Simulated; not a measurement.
# Pd4Lu4Pb2, HSE06: a self-consistent calculation at fixed positions

Program: an electronic-structure code (development build), plane waves with its own PAW datasets. The cell is strained, with displaced atoms. It was generated, and needn't be a real material.

## Input

Lengths are in Å, energies in eV and positions fractional. Keys for the starting density, mixing and convergence are left out.

```yaml
crystal:
  lattice:
    - [7.738852, -0.01122, -0.020525]
    - [-0.01122, 7.738326, 0.005275]
    - [-0.009498, 0.002441, 3.566882]
  atoms:
    - { symbol: Pd, position: [0.36633, 0.900809, 0.001335] }
    - { symbol: Pd, position: [0.11546, 0.395714, 0.943326] }
    - { symbol: Pd, position: [0.610569, 0.127438, 0.024196] }
    - { symbol: Pd, position: [0.853523, 0.630123, 0.994629] }
    - { symbol: Lu, position: [0.179999, 0.664804, 0.597799] }
    - { symbol: Lu, position: [0.366763, 0.165578, 0.499424] }
    - { symbol: Lu, position: [0.848181, 0.298571, 0.59721] }
    - { symbol: Lu, position: [0.672787, 0.869295, 0.429657] }
    - { symbol: Pb, position: [0.985468, 0.983703, 0.991655] }
    - { symbol: Pb, position: [0.537356, 0.544562, 0.951855] }
kpoints:
  mp_grid: { grid: [1, 1, 3], shift: [0, 0, 0] }
magnetization:
  spin_polarized: false
scf:
  occupations: { method: fermi_dirac }
hamiltonian:
  pseudopotentials: { kind: paw }
  xc: hse06
basis:
  ecutwfc: 420
```

## Result

The hybrid ran on the mesh above. Its free energy and density were then corrected to a 3×3×5 mesh, by adding the change that a PBE run showed between the two meshes.

- Free energy: -110656.8279 eV per cell, -11065.6828 eV per atom (its zero depends on the PAW datasets)
- Valence electrons: 200
- k-points at the start of the run: 2
- Spin: not polarised

Electrons near each atom are the smooth valence density's integral over a sphere (radii in Å: Pd 1.40, Lu 1.40, Pb 1.40). The spheres may overlap, only waves up to 11 Å⁻¹ are summed, and the values aren't ionic charges.

| Atom | Electrons |
|---|---|
| Pd 1 | 17.58 |
| Pd 2 | 17.53 |
| Pd 3 | 17.77 |
| Pd 4 | 17.51 |
| Lu 5 | 22.93 |
| Lu 6 | 22.99 |
| Lu 7 | 22.95 |
| Lu 8 | 23.04 |
| Pb 9 | 12.18 |
| Pb 10 | 12.16 |

Long-wave Fourier components of the smooth valence density, as its integral over the cell times exp(-iG·r), in electrons:

| h k l | d, Å | Re | Im |
|---|---|---|---|
| 1 0 0 | 7.739 | -4.14 | 5.79 |
| 0 1 0 | 7.738 | 9.74 | -0.70 |
| 1 -1 0 | 5.480 | -37.4 | 3.85 |
| 1 1 0 | 5.464 | -30.3 | 6.93 |
| 2 0 0 | 3.869 | -15.2 | 3.87 |
| 0 2 0 | 3.869 | -12.3 | -7.72 |
| 0 0 1 | 3.567 | 2.68 | 19.6 |
| 2 -1 0 | 3.465 | -20.9 | 22.8 |
| 1 -2 0 | 3.465 | 9.72 | -13.5 |
| 2 1 0 | 3.457 | 25.8 | -3.94 |
| 1 2 0 | 3.457 | -19.8 | 8.29 |
| 1 0 -1 | 3.246 | -6.94 | -13.5 |
| 0 1 1 | 3.241 | 0.10 | -12.2 |
| 0 1 -1 | 3.238 | -13.6 | 29.1 |

This state isn't known to be the ground state.
